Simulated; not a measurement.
# LuNNd3, PBE: a self-consistent calculation at fixed positions

Program: an electronic-structure code (development build), plane waves with its own PAW datasets. The cell is a known structure type with other elements put in, then strained and with its atoms displaced. It was generated, and needn't be a real material.

## Input

Lengths are in Å, energies in eV and positions fractional. Keys for the starting density, mixing and convergence are left out.

```yaml
crystal:
  lattice:
    - [4.987608, -0.011623, 0.002248]
    - [-0.011623, 5.024358, -0.036119]
    - [0.002248, -0.036119, 5.012397]
  atoms:
    - { symbol: Lu, position: [0.022809, 0.988469, 0.061159] }
    - { symbol: "N", position: [0.531803, 0.498645, 0.4672] }
    - { symbol: Nd, position: [0.4949, 0.472694, 0.005495] }
    - { symbol: Nd, position: [0.028719, 0.492889, 0.459728] }
    - { symbol: Nd, position: [0.444902, 0.947682, 0.481688] }
kpoints:
  mp_grid: { grid: [4, 4, 4], shift: [0.0, 0.0, 0.0] }
magnetization:
  spin_polarized: true
scf:
  occupations: { method: tetrahedron }
hamiltonian:
  pseudopotentials: { kind: paw }
  xc: pbe
basis:
  ecutwfc: 420
```

## Result

- Free energy: -37110.5933 eV per cell, -7422.1187 eV per atom (its zero depends on the PAW datasets)
- Valence electrons: 72
- k-points at the start of the run: 36
- Spin: collinear
- Total spin moment of the cell: about 11.4 μB

Electrons near each atom are the smooth valence density's integral over a sphere (radii in Å: Lu 1.40, N 1.02, Nd 1.40). The spheres may overlap, only waves up to 11 Å⁻¹ are summed, and the values aren't ionic charges. The spin moments are the program's own, from other spheres that don't overlap.

| Atom | Electrons | Spin moment, μB |
|---|---|---|
| Lu 1 | 22.95 | 0.24 |
| N 2 | 4.82 | -0.15 |
| Nd 3 | 11.69 | 3.08 |
| Nd 4 | 11.73 | 3.16 |
| Nd 5 | 11.76 | 3.07 |

Long-wave Fourier components of the smooth valence density, as its integral over the cell times exp(-iG·r), in electrons:

| h k l | d, Å | Re | Im |
|---|---|---|---|
| 0 1 0 | 5.024 | 6.11 | 2.67 |
| 0 0 1 | 5.012 | 5.48 | -13.1 |
| 1 0 0 | 4.988 | 6.90 | -7.93 |
| 0 1 -1 | 3.574 | 12.9 | 2.52 |
| 1 -1 0 | 3.548 | 14.3 | -4.26 |
| 1 0 1 | 3.537 | 11.2 | -6.43 |
| 1 0 -1 | 3.534 | 14.4 | 7.46 |
| 1 1 0 | 3.531 | 16.2 | -4.35 |
| 0 1 1 | 3.523 | 14.2 | -7.05 |
| 1 -1 1 | 2.910 | 29.2 | -9.56 |
| 1 1 -1 | 2.900 | 30.0 | 8.94 |
| 1 -1 -1 | 2.881 | 31.3 | 0.01 |
| 1 1 1 | 2.874 | 28.2 | -1.22 |
| 0 2 0 | 2.512 | 32.0 | 7.53 |

This state isn't known to be the ground state. An open f shell has many self-consistent states, and a run often ends in a higher one.
